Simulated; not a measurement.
# Ge8Rh8Yb4, a composed functional: a self-consistent calculation at fixed positions

Program: an electronic-structure code (development build), plane waves with its own PAW datasets. The cell is a crystal's, with a point defect. It was generated, and needn't be a real material.

## Input

Lengths are in Å, energies in eV and positions fractional. Keys for the starting density, mixing and convergence are left out.

```yaml
crystal:
  lattice:
    - [-0.009305, 8.143976, -0.012567]
    - [8.212467, -0.009305, 0.00988]
    - [2.04467, 2.041452, -5.05912]
  atoms:
    - { symbol: Ge, position: [0.186493, 0.196824, 0.248572] }
    - { symbol: Ge, position: [0.182956, 0.685279, 0.262809] }
    - { symbol: Ge, position: [0.69377, 0.189231, 0.251603] }
    - { symbol: Ge, position: [0.687686, 0.691409, 0.246448] }
    - { symbol: Rh, position: [0.313929, 0.3116, 0.743341] }
    - { symbol: Ge, position: [0.315027, 0.813566, 0.756022] }
    - { symbol: Ge, position: [0.814198, 0.308385, 0.746052] }
    - { symbol: Ge, position: [0.814338, 0.812467, 0.743234] }
    - { symbol: Yb, position: [0.008012, 0.996918, 0.992686] }
    - { symbol: Yb, position: [0.003454, 0.494782, 0.004559] }
    - { symbol: Yb, position: [0.503656, 0.000176, 0.012543] }
    - { symbol: Yb, position: [0.499896, 0.496495, 0.996769] }
    - { symbol: Rh, position: [0.376939, 0.123198, 0.501211] }
    - { symbol: Ge, position: [0.380748, 0.614209, 0.507589] }
    - { symbol: Rh, position: [0.873666, 0.12482, 0.497371] }
    - { symbol: Rh, position: [0.880802, 0.623008, 0.502029] }
    - { symbol: Rh, position: [0.11763, 0.37586, 0.501801] }
    - { symbol: Rh, position: [0.129379, 0.875221, 0.497267] }
    - { symbol: Rh, position: [0.622811, 0.374435, 0.504527] }
    - { symbol: Rh, position: [0.62692, 0.882885, 0.48868] }
kpoints:
  mp_grid: { grid: [3, 3, 4], shift: [0.0, 0.5, 0.5] }
magnetization:
  spin_polarized: false
scf:
  occupations: { method: gaussian, width: 0.0421 }
  lower_state_search: "off"
hamiltonian:
  pseudopotentials: { kind: paw }
  xc: { exchange: { rpw86: 0.2, slater: 0.8 }, correlation: pbe }
basis:
  ecutwfc: 420
```

## Result

- Free energy: -138089.9309 eV per cell, -6904.4965 eV per atom (its zero depends on the PAW datasets)
- Energy extrapolated to zero smearing: -138089.9227 eV per cell
- Valence electrons: 344
- k-points at the start of the run: 18
- Spin: not polarised

Electrons near each atom are the smooth valence density's integral over a sphere (radii in Å: Ge 1.40, Rh 1.40, Yb 1.40). The spheres may overlap, only waves up to 11 Å⁻¹ are summed, and the values aren't ionic charges.

| Atom | Electrons |
|---|---|
| Ge 1 | 13.47 |
| Ge 2 | 13.58 |
| Ge 3 | 13.60 |
| Ge 4 | 13.44 |
| Rh 5 | 16.74 |
| Ge 6 | 13.44 |
| Ge 7 | 13.60 |
| Ge 8 | 13.49 |
| Yb 9 | 22.08 |
| Yb 10 | 22.08 |
| Yb 11 | 22.08 |
| Yb 12 | 22.09 |
| Rh 13 | 16.57 |
| Ge 14 | 13.40 |
| Rh 15 | 16.61 |
| Rh 16 | 16.58 |
| Rh 17 | 16.65 |
| Rh 18 | 16.55 |
| Rh 19 | 16.60 |
| Rh 20 | 16.56 |

Long-wave Fourier components of the smooth valence density, as its integral over the cell times exp(-iG·r), in electrons:

| h k l | d, Å | Re | Im |
|---|---|---|---|
| 0 1 0 | 7.616 | 0.60 | -6.92 |
| 1 0 0 | 7.547 | 1.76 | -0.93 |
| 1 -1 0 | 5.789 | 0.97 | -1.39 |
| 0 1 1 | 5.206 | 1.61 | -0.17 |
| 1 0 1 | 5.202 | 1.06 | -3.11 |
| 0 0 1 | 5.058 | -31.8 | 1.37 |
| 1 1 1 | 5.017 | 1.09 | 0.87 |
| 1 1 0 | 5.015 | -4.48 | 3.37 |
| 1 -1 1 | 3.817 | 3.40 | 6.68 |
| 0 2 0 | 3.808 | 13.2 | 6.69 |
| 1 -1 -1 | 3.802 | -0.39 | -3.44 |
| 0 2 1 | 3.802 | 11.7 | -0.38 |
| 2 0 1 | 3.781 | 8.09 | -2.94 |
| 2 0 0 | 3.773 | 14.2 | -3.20 |

This state isn't known to be the ground state.
